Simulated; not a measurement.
# CuCd2P2O8, PBE: a self-consistent calculation at fixed positions

Program: an electronic-structure code (development build), plane waves with its own PAW datasets. The cell is strained, with displaced atoms. It was generated, and needn't be a real material.

## Input

Lengths are in Å, energies in eV and positions fractional. Keys for the starting density, mixing and convergence are left out.

```yaml
crystal:
  lattice:
    - [4.721194, 0.037263, -0.003557]
    - [1.925421, 5.131143, 0.0206]
    - [0.432402, 1.771463, 6.346808]
  atoms:
    - { symbol: Cu, position: [0.994684, 0.001183, 0.005506] }
    - { symbol: Cd, position: [0.280952, 0.284025, 0.312062] }
    - { symbol: Cd, position: [0.721997, 0.719996, 0.6825] }
    - { symbol: P, position: [0.35386, 0.320897, 0.789699] }
    - { symbol: P, position: [0.633078, 0.682941, 0.213265] }
    - { symbol: O, position: [0.801708, 0.384827, 0.326685] }
    - { symbol: O, position: [0.196549, 0.606047, 0.675385] }
    - { symbol: O, position: [0.312893, 0.669386, 0.179298] }
    - { symbol: O, position: [0.689729, 0.313347, 0.839326] }
    - { symbol: O, position: [0.24076, 0.225355, 0.98615] }
    - { symbol: O, position: [0.76602, 0.768471, 0.012432] }
    - { symbol: O, position: [0.390158, 0.127145, 0.658154] }
    - { symbol: O, position: [0.630277, 0.859199, 0.345659] }
kpoints:
  mp_grid: { grid: [4, 4, 3], shift: [0.0, 0.0, 0.5] }
magnetization:
  spin_polarized: false
scf:
  occupations: { method: fermi_dirac }
  lower_state_search: "off"
hamiltonian:
  pseudopotentials: { kind: paw }
  xc: pbe
basis:
  ecutwfc: 420
```

## Result

- Free energy: -29185.1063 eV per cell, -2245.0082 eV per atom (its zero depends on the PAW datasets)
- Energy extrapolated to zero smearing: -29185.0413 eV per cell
- Valence electrons: 117
- k-points at the start of the run: 26
- Spin: not polarised

Electrons near each atom are the smooth valence density's integral over a sphere (radii in Å: Cu 1.40, Cd 1.40, P 1.39, O 0.95). The spheres may overlap, only waves up to 11 Å⁻¹ are summed, and the values aren't ionic charges.

| Atom | Electrons |
|---|---|
| Cu 1 | 19.01 |
| Cd 2 | 18.82 |
| Cd 3 | 18.83 |
| P 4 | 10.80 |
| P 5 | 10.59 |
| O 6 | 5.91 |
| O 7 | 5.98 |
| O 8 | 5.90 |
| O 9 | 5.85 |
| O 10 | 6.09 |
| O 11 | 6.02 |
| O 12 | 5.95 |
| O 13 | 6.00 |

Long-wave Fourier components of the smooth valence density, as the integral over the cell of the density times exp(-iG·r), in electrons:

| h k l | d, Å | Re | Im |
|---|---|---|---|
| 0 0 1 | 6.340 | 10.4 | -1.02 |
| 0 1 0 | 4.922 | 3.04 | -0.21 |
| 0 1 1 | 4.532 | 2.94 | -0.82 |
| 1 0 0 | 4.404 | -0.55 | 1.03 |
| 1 1 0 | 4.079 | -21.7 | 1.82 |
| 1 1 1 | 3.776 | 23.5 | -0.86 |
| 1 0 -1 | 3.681 | 35.6 | 0.39 |
| 1 0 1 | 3.557 | 1.69 | -0.26 |
| 0 1 -1 | 3.458 | 30.0 | -1.73 |
| 0 0 2 | 3.170 | -12.1 | -0.78 |
| 1 1 -1 | 3.165 | 24.7 | 1.66 |
| 0 1 2 | 3.073 | 52.2 | -1.23 |
| 1 -1 0 | 2.822 | 38.1 | 0.94 |
| 1 1 2 | 2.774 | 19.7 | -0.36 |

This state isn't known to be the ground state.
